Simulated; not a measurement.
# Te8Pd2, r2SCAN: a self-consistent calculation at fixed positions

Program: an electronic-structure code (development build), plane waves with its own PAW datasets. The cell is a known structure type with other elements put in, at an estimated volume. It was generated, and needn't be a real material.

## Input

Lengths are in Å, energies in eV and positions fractional. Keys for the starting density, mixing and convergence are left out.

```yaml
crystal:
  lattice:
    - [0.0, 6.37908182, 4.02351631]
    - [0.0, -6.37908182, 4.02351631]
    - [6.44742975, 0.0, -4.02351631]
  atoms:
    - { symbol: Te, position: [0.289, 0.025, 0.314] }
    - { symbol: Te, position: [0.711, 0.975, 0.686] }
    - { symbol: Te, position: [0.725, 0.961, 0.186] }
    - { symbol: Te, position: [0.775, 0.539, 0.814] }
    - { symbol: Te, position: [0.788, 0.506, 0.316] }
    - { symbol: Te, position: [0.19, 0.472, 0.684] }
    - { symbol: Te, position: [0.222, 0.44, 0.184] }
    - { symbol: Te, position: [0.256, 0.038, 0.816] }
    - { symbol: Pd, position: [0.995, 0.995, 0.0] }
    - { symbol: Pd, position: [0.745, 0.245, 0.5] }
kpoints:
  mp_grid: { grid: [3, 3, 3], shift: [0.5, 0.5, 0.5] }
magnetization:
  spin_polarized: false
scf:
  occupations: { method: fermi_dirac }
  lower_state_search: "off"
hamiltonian:
  pseudopotentials: { kind: paw }
  xc: r2scan
basis:
  ecutwfc: 500
```

## Result

- Free energy: -69927.5620 eV per cell, -6992.7562 eV per atom (its zero depends on the PAW datasets)
- Energy extrapolated to zero smearing: -69927.3859 eV per cell
- Valence electrons: 164
- k-points at the start of the run: 8
- Spin: not polarised

Electrons near each atom are the smooth valence density's integral over a sphere (radii in Å: Te 1.40, Pd 1.40). The spheres may overlap, only waves up to 11 Å⁻¹ are summed, and the values aren't ionic charges.

| Atom | Electrons |
|---|---|
| Te 1 | 13.97 |
| Te 2 | 13.97 |
| Te 3 | 13.97 |
| Te 4 | 13.97 |
| Te 5 | 13.84 |
| Te 6 | 13.84 |
| Te 7 | 13.84 |
| Te 8 | 13.84 |
| Pd 9 | 17.42 |
| Pd 10 | 17.42 |

Long-wave Fourier components of the smooth valence density, as its integral over the cell times exp(-iG·r), in electrons:

| h k l | d, Å | Re | Im |
|---|---|---|---|
| 0 1 0 | 6.019 | 16.9 | -18.9 |
| 0 1 -1 | 6.019 | 18.9 | 16.9 |
| 1 0 0 | 6.019 | 18.9 | 16.9 |
| 1 0 -1 | 6.019 | 16.9 | -18.9 |
| 1 -1 1 | 4.535 | 34.8 | 0.00 |
| 1 -1 -1 | 4.535 | 34.8 | 0.00 |
| 0 1 1 | 3.634 | 10.9 | 13.2 |
| 0 1 -2 | 3.634 | 13.2 | -10.9 |
| 1 0 1 | 3.634 | 13.2 | -10.9 |
| 1 0 -2 | 3.634 | 10.9 | 13.2 |
| 1 -2 0 | 3.610 | 15.0 | -12.0 |
| 1 -2 1 | 3.610 | 12.0 | 15.0 |
| 2 -1 0 | 3.610 | 12.0 | -15.0 |
| 2 -1 -1 | 3.610 | 15.0 | 12.0 |

This state isn't known to be the ground state.
